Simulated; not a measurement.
# Cs3GaCl6, a composed functional: a self-consistent calculation at fixed positions

Program: an electronic-structure code (development build), plane waves with its own PAW datasets. The cell is a slab in vacuum. It was generated, and needn't be a real material.

## Input

Lengths are in Å, energies in eV and positions fractional. Keys for the starting density, mixing and convergence are left out.

```yaml
crystal:
  lattice:
    - [16.919869, 0.0, 0.0]
    - [-1.777923, 7.340103, 0.0]
    - [0.0, 0.0, 19.0356677]
  atoms:
    - { symbol: Cs, position: [0.059266, 0.204197, 0.5402968] }
    - { symbol: Cs, position: [0.377159, 0.419889, 0.48409242] }
    - { symbol: Cs, position: [0.209995, 0.823739, 0.51294166] }
    - { symbol: Ga, position: [0.545867, 0.984238, 0.44653017] }
    - { symbol: Cl, position: [0.55256, 0.181842, 0.5248181] }
    - { symbol: Cl, position: [0.034287, 0.668955, 0.55346983] }
    - { symbol: Cl, position: [0.874913, 0.399859, 0.49844974] }
    - { symbol: Cl, position: [0.40217, 0.919186, 0.47271296] }
    - { symbol: Cl, position: [0.889513, 0.875914, 0.49475667] }
    - { symbol: Cl, position: [0.573812, 0.809637, 0.52544887] }
kpoints:
  mp_grid: { grid: [2, 3, 1], shift: [0.0, 0.0, 0.0] }
magnetization:
  spin_polarized: false
scf:
  occupations: { method: fermi_dirac }
  lower_state_search: "off"
hamiltonian:
  pseudopotentials: { kind: paw }
  xc:
    exchange: { pbe: { weight: 1.0, kappa: 0.857, mu: 0.1858 } }
    correlation: pbesol
efield:
  axis: 3
  dipole_correction: true
  amplitude: -0.283
basis:
  ecutwfc: 420
```

## Result

- Free energy: -27182.2022 eV per cell, -2718.2202 eV per atom (its zero depends on the PAW datasets)
- Energy extrapolated to zero smearing: -27182.0210 eV per cell
- Valence electrons: 82
- k-points at the start of the run: 4
- Spin: not polarised

Electrons near each atom are the smooth valence density's integral over a sphere (radii in Å: Cs 1.40, Ga 1.40, Cl 1.28). The spheres may overlap, only waves up to 11 Å⁻¹ are summed, and the values aren't ionic charges.

| Atom | Electrons |
|---|---|
| Cs 1 | 6.66 |
| Cs 2 | 6.66 |
| Cs 3 | 6.70 |
| Ga 4 | 12.30 |
| Cl 5 | 6.30 |
| Cl 6 | 6.14 |
| Cl 7 | 5.96 |
| Cl 8 | 6.22 |
| Cl 9 | 6.00 |
| Cl 10 | 6.26 |

Long-wave Fourier components of the smooth valence density, as its integral over the cell times exp(-iG·r), in electrons:

| h k l | d, Å | Re | Im |
|---|---|---|---|
| 0 0 1 | 19.036 | -78.6 | 0.94 |
| 1 0 0 | 16.444 | -9.44 | -3.60 |
| 1 0 1 | 12.444 | 10.3 | 11.0 |
| 1 0 -1 | 12.444 | 7.95 | -4.17 |
| 0 0 2 | 9.518 | 69.2 | -1.56 |
| 1 0 2 | 8.238 | -10.1 | -16.4 |
| 1 0 -2 | 8.238 | -6.09 | 10.8 |
| 2 0 0 | 8.222 | 27.9 | -0.43 |
| 2 0 1 | 7.548 | -22.5 | 0.28 |
| 2 0 -1 | 7.548 | -30.1 | -0.67 |
| 1 -1 0 | 7.380 | -19.9 | 1.72 |
| 0 1 0 | 7.340 | 17.7 | 7.32 |
| 1 -1 1 | 6.881 | 20.7 | 0.90 |
| 1 -1 -1 | 6.881 | 17.0 | -4.05 |

This state isn't known to be the ground state.
